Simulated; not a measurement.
# RbAg2Sn2, r2SCAN: a self-consistent calculation at fixed positions

Program: an electronic-structure code (development build), plane waves with its own PAW datasets. The cell is a known structure type with other elements put in, at an estimated volume, with no exact symmetry. It was generated, and needn't be a real material.

## Input

Lengths are in Å, energies in eV and positions fractional. Keys for the starting density, mixing and convergence are left out.

```yaml
crystal:
  lattice:
    - [0.01666855, 4.91819975, -0.01837511]
    - [4.98214547, 0.01666855, -0.00080999]
    - [2.50036278, 2.48911442, -5.85627487]
  atoms:
    - { symbol: Rb, position: [0.002755, 0.992638, 0.014687] }
    - { symbol: Ag, position: [0.75223, 0.233465, 0.515195] }
    - { symbol: Ag, position: [0.260673, 0.738508, 0.509951] }
    - { symbol: Sn, position: [0.374191, 0.381783, 0.249771] }
    - { symbol: Sn, position: [0.632343, 0.627199, 0.746835] }
kpoints:
  mp_grid: { grid: [4, 4, 3], shift: [0.5, 0.0, 0.0] }
magnetization:
  spin_polarized: false
scf:
  occupations: { method: fermi_dirac }
  lower_state_search: "off"
hamiltonian:
  pseudopotentials: { kind: paw }
  xc: r2scan
basis:
  ecutwfc: 500
```

## Result

- Free energy: -30563.3758 eV per cell, -6112.6752 eV per atom (its zero depends on the PAW datasets)
- Energy extrapolated to zero smearing: -30563.3251 eV per cell
- Valence electrons: 75
- k-points at the start of the run: 24
- Spin: not polarised

Electrons near each atom are the smooth valence density's integral over a sphere (radii in Å: Rb 1.40, Ag 1.40, Sn 1.40). The spheres may overlap, only waves up to 11 Å⁻¹ are summed, and the values aren't ionic charges.

| Atom | Electrons |
|---|---|
| Rb 1 | 7.48 |
| Ag 2 | 18.02 |
| Ag 3 | 18.02 |
| Sn 4 | 12.20 |
| Sn 5 | 12.24 |

Long-wave Fourier components of the smooth valence density, as its integral over the cell times exp(-iG·r), in electrons:

| h k l | d, Å | Re | Im |
|---|---|---|---|
| 0 0 1 | 5.847 | -26.9 | 2.02 |
| 0 1 1 | 4.584 | -8.70 | -0.03 |
| 0 1 0 | 4.583 | -8.80 | 0.77 |
| 1 0 1 | 4.545 | -9.02 | -0.55 |
| 1 0 0 | 4.521 | -9.46 | 0.23 |
| 1 1 1 | 3.512 | -4.59 | -0.14 |
| 1 -1 0 | 3.488 | -4.41 | 3.41 |
| 0 1 2 | 3.070 | 15.9 | -0.65 |
| 0 1 -1 | 3.069 | 15.1 | 0.00 |
| 1 0 2 | 3.066 | 15.9 | -0.88 |
| 1 0 -1 | 3.044 | 17.3 | -0.01 |
| 1 1 2 | 3.018 | 29.2 | -3.44 |
| 1 1 0 | 3.003 | 29.2 | 1.33 |
| 1 -1 1 | 3.002 | 29.4 | -5.86 |

This state isn't known to be the ground state.
